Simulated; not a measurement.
# F6Cr2K2, a composed functional: a self-consistent calculation at fixed positions

Program: an electronic-structure code (development build), plane waves with its own PAW datasets. The cell matches entry 4124106 of the Crystallography Open Database, at 1.017 times its volume per atom.

## Input

Lengths are in Å, energies in eV and positions fractional. Keys for the starting density, mixing and convergence are left out.

```yaml
crystal:
  lattice:
    - [-3.11780799, 2.92753883, 4.31127614]
    - [3.11780799, -2.92753883, 4.31127614]
    - [2.7406079, 2.92753883, -4.31127614]
  atoms:
    - { symbol: F, position: [0.202, 0.239, 0.441] }
    - { symbol: F, position: [0.798, 0.761, 0.559] }
    - { symbol: F, position: [0.7305, 0.2305, 0.5] }
    - { symbol: F, position: [0.2695, 0.7695, 0.5] }
    - { symbol: F, position: [0.72, 0.278, 0.998] }
    - { symbol: F, position: [0.28, 0.722, 0.002] }
    - { symbol: Cr, position: [0.0, 0.5, 0.5] }
    - { symbol: K, position: [0.2516, 0.2516, 0.0] }
    - { symbol: K, position: [0.7484, 0.7484, 0.0] }
    - { symbol: Cr, position: [0.5, 0.0, 0.5] }
kpoints:
  mp_grid: { grid: [4, 4, 5], shift: [0.5, 0.5, 0.5] }
magnetization:
  spin_polarized: true
scf:
  occupations: { method: methfessel_paxton, width: 0.0619 }
hamiltonian:
  pseudopotentials: { kind: paw }
  xc: { exchange: rpbe, correlation: pbe }
basis:
  ecutwfc: 420
```

## Result

- Free energy: -14719.6603 eV per cell, -1471.9660 eV per atom (its zero depends on the PAW datasets)
- Energy extrapolated to zero smearing: -14719.6604 eV per cell
- Valence electrons: 88
- k-points at the start of the run: 40
- Spin: collinear
- Total spin moment of the cell: about 8.0 μB

Electrons near each atom are the smooth valence density's integral over a sphere (radii in Å: F 0.96, Cr 1.40, K 1.40). The spheres may overlap, only waves up to 11 Å⁻¹ are summed, and the values aren't ionic charges. The spin moments are the program's own, from other spheres that don't overlap.

| Atom | Electrons | Spin moment, μB |
|---|---|---|
| F 1 | 6.73 | 0.03 |
| F 2 | 6.73 | 0.03 |
| F 3 | 6.73 | 0.03 |
| F 4 | 6.73 | 0.03 |
| F 5 | 6.75 | 0.02 |
| F 6 | 6.75 | 0.02 |
| Cr 7 | 13.38 | 3.11 |
| K 8 | 7.83 | 0.00 |
| K 9 | 7.83 | 0.00 |
| Cr 10 | 13.43 | 3.08 |

Long-wave Fourier components of the smooth valence density, as its integral over the cell times exp(-iG·r), in electrons:

| h k l | d, Å | Re | Im |
|---|---|---|---|
| 1 0 0 | 4.844 | -0.29 | 0.00 |
| 0 1 -1 | 4.844 | -0.29 | 0.00 |
| 0 1 0 | 4.839 | 0.08 | 0.00 |
| 1 0 -1 | 4.839 | 0.08 | 0.00 |
| 1 1 -1 | 4.311 | 22.3 | 0.00 |
| 1 -1 0 | 4.277 | -21.4 | 0.00 |
| 0 0 1 | 4.010 | -20.8 | 0.00 |
| 2 0 -1 | 3.036 | -17.8 | 0.00 |
| 0 2 -1 | 3.036 | -17.8 | 0.00 |
| 1 1 0 | 2.936 | -17.1 | 0.00 |
| 1 1 -2 | 2.936 | -17.1 | 0.00 |
| 1 -1 1 | 2.928 | 20.2 | 0.00 |
| 1 -1 -1 | 2.923 | 18.3 | 0.00 |
| 1 2 -2 | 2.580 | 4.94 | 0.00 |

This state isn't known to be the ground state.
